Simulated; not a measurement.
# Mn2FeAu, PBE with spin-orbit coupling: a self-consistent calculation at fixed positions

Program: an electronic-structure code (development build), plane waves with its own PAW datasets. The cell is a known structure type with other elements put in, at an estimated volume, with no exact symmetry. It was generated, and needn't be a real material.

## Input

Lengths are in Å, energies in eV and positions fractional. Keys for the starting density, mixing and convergence are left out.

```yaml
crystal:
  lattice:
    - [0.06544179, 2.94526256, 3.02787434]
    - [3.1764741, -0.08230732, 3.03171539]
    - [3.2141408, 3.10980973, 0.01024153]
  atoms:
    - { symbol: Mn, position: [0.003295116, 0.004281716, 0.005185134], spin: 3.51, spin_axis: [-0.64998, 0.71485, 0.25789] }
    - { symbol: Fe, position: [0.25473705, 0.227346438, 0.266332618], spin: 3.12, spin_axis: [-0.06793, -0.90931, 0.41053] }
    - { symbol: Mn, position: [0.482136963, 0.508190983, 0.477242496], spin: 3.51, spin_axis: [0.71791, 0.19446, -0.66842] }
    - { symbol: Au, position: [0.729475432, 0.742602851, 0.780413473] }
kpoints:
  mp_grid: { grid: [5, 5, 5], shift: [0.0, 0.5, 0.0] }
magnetization:
  noncollinear: true
  spin_orbit: true
scf:
  occupations: { method: fermi_dirac, width: 0.0256 }
hamiltonian:
  pseudopotentials: { kind: paw_fr }
  xc: pbe
basis:
  ecutwfc: 420
```

## Result

The moments were held by a constraint that the input above leaves out: spin_locking {"lock_directions": true}.

- Free energy: -25464.5104 eV per cell, -6366.1276 eV per atom (its zero depends on the PAW datasets)
- Energy extrapolated to zero smearing: -25464.5043 eV per cell
- Valence electrons: 65
- k-points at the start of the run: 125
- Spin: spinor wavefunctions
- Total spin moment of the cell: about (0.1, 0.9, -0.4) μB

Electrons near each atom are the smooth valence density's integral over a sphere (radii in Å: Mn 1.40, Fe 1.40, Au 1.40). The spheres may overlap, only waves up to 11 Å⁻¹ are summed, and the values aren't ionic charges. The spin moments are the program's own, under a smooth weight round each atom that overlaps its neighbours', so an atom can show some of a neighbour's spin and they needn't add up to the total.

| Atom | Electrons | Spin moment (x, y, z), μB |
|---|---|---|
| Mn 1 | 14.41 | -2.07, 2.27, 0.82 |
| Fe 2 | 15.50 | -0.16, -2.19, 0.99 |
| Mn 3 | 14.42 | 2.27, 0.61, -2.11 |
| Au 4 | 18.08 | 0.00, 0.08, -0.03 |

Long-wave Fourier components of the smooth valence density, as its integral over the cell times exp(-iG·r), in electrons:

| h k l | d, Å | Re | Im |
|---|---|---|---|
| 0 0 1 | 3.636 | 1.39 | -1.26 |
| 0 1 0 | 3.582 | 1.17 | 1.30 |
| 1 1 1 | 3.554 | -0.13 | -4.11 |
| 1 0 0 | 3.470 | -1.99 | -0.80 |
| 0 1 1 | 3.161 | -2.49 | 1.64 |
| 1 0 1 | 3.065 | -2.68 | 4.39 |
| 1 1 0 | 3.025 | -2.16 | -3.22 |
| 1 1 2 | 2.235 | 33.4 | -0.67 |
| 0 1 -1 | 2.197 | 32.9 | 2.59 |
| 1 2 1 | 2.194 | 33.2 | 2.00 |
| 1 0 -1 | 2.177 | 32.8 | 3.02 |
| 1 -1 0 | 2.168 | 32.8 | 0.47 |
| 2 1 1 | 2.111 | 31.7 | 2.34 |
| 0 1 2 | 1.912 | -1.46 | -0.40 |
